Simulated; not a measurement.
# Ga2H2Sr, BLYP: a self-consistent calculation at fixed positions

Program: an electronic-structure code (development build), plane waves with its own PAW datasets. The cell is strained, with displaced atoms. It was generated, and needn't be a real material.

## Input

Lengths are in Å, energies in eV and positions fractional. Keys for the starting density, mixing and convergence are left out.

```yaml
crystal:
  lattice:
    - [2.160067, 3.809327, 0.05007]
    - [-2.264535, 3.869642, 0.034859]
    - [0.016269, 0.052447, 4.723399]
  atoms:
    - { symbol: Ga, position: [0.345227, 0.319229, 0.507213] }
    - { symbol: Ga, position: [0.661687, 0.693475, 0.516373] }
    - { symbol: H, position: [0.35654, 0.308474, 0.119686] }
    - { symbol: H, position: [0.647357, 0.715699, 0.932838] }
    - { symbol: Sr, position: [0.011836, 0.990214, 0.011888] }
kpoints:
  mp_grid: { grid: [5, 5, 4], shift: [0.5, 0.5, 0.5] }
magnetization:
  spin_polarized: false
scf:
  occupations: { method: fermi_dirac }
  lower_state_search: "off"
hamiltonian:
  pseudopotentials: { kind: paw }
  xc: blyp
basis:
  ecutwfc: 420
```

## Result

- Free energy: -11175.7894 eV per cell, -2235.1579 eV per atom (its zero depends on the PAW datasets)
- Energy extrapolated to zero smearing: -11175.7831 eV per cell
- Valence electrons: 38
- k-points at the start of the run: 50
- Spin: not polarised

Electrons near each atom are the smooth valence density's integral over a sphere (radii in Å: Ga 1.40, H 0.66, Sr 1.40). The spheres may overlap, only waves up to 11 Å⁻¹ are summed, and the values aren't ionic charges.

| Atom | Electrons |
|---|---|
| Ga 1 | 12.20 |
| Ga 2 | 12.15 |
| H 3 | 0.67 |
| H 4 | 0.65 |
| Sr 5 | 8.00 |

Long-wave Fourier components of the smooth valence density, as its integral over the cell times exp(-iG·r), in electrons:

| h k l | d, Å | Re | Im |
|---|---|---|---|
| 0 0 1 | 4.722 | -13.6 | 0.88 |
| 0 1 0 | 3.879 | -2.48 | 0.73 |
| 1 1 0 | 3.838 | -6.64 | 0.73 |
| 1 0 0 | 3.788 | -6.35 | -0.18 |
| 1 1 1 | 3.011 | 15.2 | -1.86 |
| 0 1 1 | 3.004 | 10.0 | -0.52 |
| 0 1 -1 | 2.990 | 12.5 | 0.94 |
| 1 0 1 | 2.980 | 12.6 | -1.33 |
| 1 1 -1 | 2.946 | 12.9 | 0.29 |
| 1 0 -1 | 2.930 | 14.6 | 0.53 |
| 0 0 2 | 2.361 | 19.3 | -2.99 |
| 1 2 0 | 2.241 | 18.6 | -1.52 |
| 1 -1 0 | 2.212 | 18.5 | -0.06 |
| 2 1 0 | 2.189 | 18.6 | -1.58 |

This state isn't known to be the ground state.
